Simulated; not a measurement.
# I6Ge2Pb2, a composed functional: a self-consistent calculation at fixed positions

Program: an electronic-structure code (development build), plane waves with its own PAW datasets. The cell is a known structure type with other elements put in, at an estimated volume. It was generated, and needn't be a real material.

## Input

Lengths are in Å, energies in eV and positions fractional. Keys for the starting density, mixing and convergence are left out.

```yaml
crystal:
  lattice:
    - [4.474738, 0.0, 0.0]
    - [2.237369, -7.2007, 0.0]
    - [0.0, 0.0, -11.471777]
  atoms:
    - { symbol: I, position: [0.9224, 0.1552, 0.75] }
    - { symbol: I, position: [0.0776, 0.8448, 0.25] }
    - { symbol: Ge, position: [0.2489, 0.5022, 0.75] }
    - { symbol: Ge, position: [0.7511, 0.4978, 0.25] }
    - { symbol: I, position: [0.6436, 0.7128, 0.9435] }
    - { symbol: I, position: [0.3564, 0.2872, 0.4435] }
    - { symbol: I, position: [0.3564, 0.2872, 0.0565] }
    - { symbol: I, position: [0.6436, 0.7128, 0.5565] }
    - { symbol: Pb, position: [0.0, 0.0, 0.0] }
    - { symbol: Pb, position: [0.0, 0.0, 0.5] }
kpoints:
  mp_grid: { grid: [4, 3, 2], shift: [0.0, 0.0, 0.5] }
magnetization:
  spin_polarized: false
scf:
  occupations: { method: fermi_dirac }
  lower_state_search: "off"
hamiltonian:
  pseudopotentials: { kind: paw }
  xc: { exchange: r2scan, correlation: pbe }
basis:
  ecutwfc: 500
```

## Result

- Free energy: -77608.6016 eV per cell, -7760.8602 eV per atom (its zero depends on the PAW datasets)
- Energy extrapolated to zero smearing: -77608.4651 eV per cell
- Valence electrons: 158
- k-points at the start of the run: 7
- Spin: not polarised

Electrons near each atom are the smooth valence density's integral over a sphere (radii in Å: I 1.40, Ge 1.40, Pb 1.40). The spheres may overlap, only waves up to 11 Å⁻¹ are summed, and the values aren't ionic charges.

| Atom | Electrons |
|---|---|
| I 1 | 15.09 |
| I 2 | 15.09 |
| Ge 3 | 12.23 |
| Ge 4 | 12.23 |
| I 5 | 15.08 |
| I 6 | 15.08 |
| I 7 | 15.08 |
| I 8 | 15.08 |
| Pb 9 | 11.87 |
| Pb 10 | 11.87 |

Long-wave Fourier components of the smooth valence density, as its integral over the cell times exp(-iG·r), in electrons:

| h k l | d, Å | Re | Im |
|---|---|---|---|
| 0 1 0 | 7.201 | 1.73 | 0.00 |
| 0 1 1 | 6.099 | 4.09 | 0.00 |
| 0 1 -1 | 6.099 | -4.09 | 0.00 |
| 0 0 2 | 5.736 | 13.3 | 0.00 |
| 0 1 2 | 4.487 | 18.8 | 0.00 |
| 0 1 -2 | 4.487 | 18.8 | 0.00 |
| 1 0 0 | 4.273 | 10.5 | 0.00 |
| 1 1 0 | 4.273 | 10.5 | 0.00 |
| 1 0 1 | 4.004 | -3.32 | 0.00 |
| 1 0 -1 | 4.004 | 3.32 | 0.00 |
| 1 1 1 | 4.004 | 3.32 | 0.00 |
| 1 1 -1 | 4.004 | -3.32 | 0.00 |
| 0 2 0 | 3.600 | -11.8 | 0.00 |
| 0 2 1 | 3.435 | 28.4 | 0.00 |

This state isn't known to be the ground state.
